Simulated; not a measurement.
# Li2S2O6F2, PBE: a self-consistent calculation at fixed positions

Program: an electronic-structure code (development build), plane waves with its own PAW datasets. The cell matches entry 2106468 of the Crystallography Open Database, at 1.003 times its volume per atom.

## Input

Lengths are in Å, energies in eV and positions fractional. Keys for the starting density, mixing and convergence are left out.

```yaml
crystal:
  lattice:
    - [4.274303, 3.813839, 0.0]
    - [4.274303, -3.813839, 0.0]
    - [0.0, 0.0, -4.985018]
  atoms:
    - { symbol: Li, position: [0.1947, 0.8053, 0.0] }
    - { symbol: Li, position: [0.8053, 0.1947, 0.0] }
    - { symbol: S, position: [0.2913, 0.2913, 0.7285] }
    - { symbol: S, position: [0.7087, 0.7087, 0.2715] }
    - { symbol: O, position: [0.5323, 0.2129, 0.7792] }
    - { symbol: O, position: [0.7871, 0.4677, 0.2208] }
    - { symbol: O, position: [0.4677, 0.7871, 0.2208] }
    - { symbol: O, position: [0.2129, 0.5323, 0.7792] }
    - { symbol: F, position: [0.2744, 0.2744, 0.4173] }
    - { symbol: F, position: [0.7256, 0.7256, 0.5827] }
    - { symbol: O, position: [0.131, 0.131, 0.8278] }
    - { symbol: O, position: [0.869, 0.869, 0.1722] }
kpoints:
  mp_grid: { grid: [3, 3, 4], shift: [0.5, 0.5, 0.5] }
magnetization:
  spin_polarized: false
scf:
  occupations: { method: cold, width: 0.0504 }
  lower_state_search: "off"
hamiltonian:
  pseudopotentials: { kind: paw }
  xc: pbe
basis:
  ecutwfc: 420
```

## Result

- Free energy: -7235.8242 eV per cell, -602.9854 eV per atom (its zero depends on the PAW datasets)
- Energy extrapolated to zero smearing: -7235.8242 eV per cell
- Valence electrons: 68
- k-points at the start of the run: 12
- Spin: not polarised

Electrons near each atom are the smooth valence density's integral over a sphere (radii in Å: Li 1.40, S 1.32, O 0.95, F 0.96). The spheres may overlap, only waves up to 11 Å⁻¹ are summed, and the values aren't ionic charges.

| Atom | Electrons |
|---|---|
| Li 1 | 3.38 |
| Li 2 | 3.38 |
| S 3 | 10.49 |
| S 4 | 10.49 |
| O 5 | 6.01 |
| O 6 | 6.01 |
| O 7 | 6.01 |
| O 8 | 6.01 |
| F 9 | 6.83 |
| F 10 | 6.83 |
| O 11 | 5.98 |
| O 12 | 5.98 |

Long-wave Fourier components of the smooth valence density, as its integral over the cell times exp(-iG·r), in electrons:

| h k l | d, Å | Re | Im |
|---|---|---|---|
| 0 1 0 | 5.691 | -3.36 | 0.00 |
| 1 0 0 | 5.691 | -3.36 | 0.00 |
| 0 0 1 | 4.985 | 1.60 | 0.00 |
| 1 1 0 | 4.274 | -14.9 | 0.00 |
| 1 -1 0 | 3.814 | 16.5 | 0.00 |
| 0 1 1 | 3.750 | 19.1 | 0.00 |
| 0 1 -1 | 3.750 | -9.21 | 0.00 |
| 1 0 1 | 3.750 | 19.1 | 0.00 |
| 1 0 -1 | 3.750 | -9.21 | 0.00 |
| 1 1 1 | 3.245 | 2.11 | 0.00 |
| 1 1 -1 | 3.245 | 24.2 | 0.00 |
| 1 -1 1 | 3.029 | -9.96 | 0.00 |
| 1 -1 -1 | 3.029 | -9.96 | 0.00 |
| 0 2 0 | 2.846 | -16.6 | 0.00 |

This state isn't known to be the ground state.
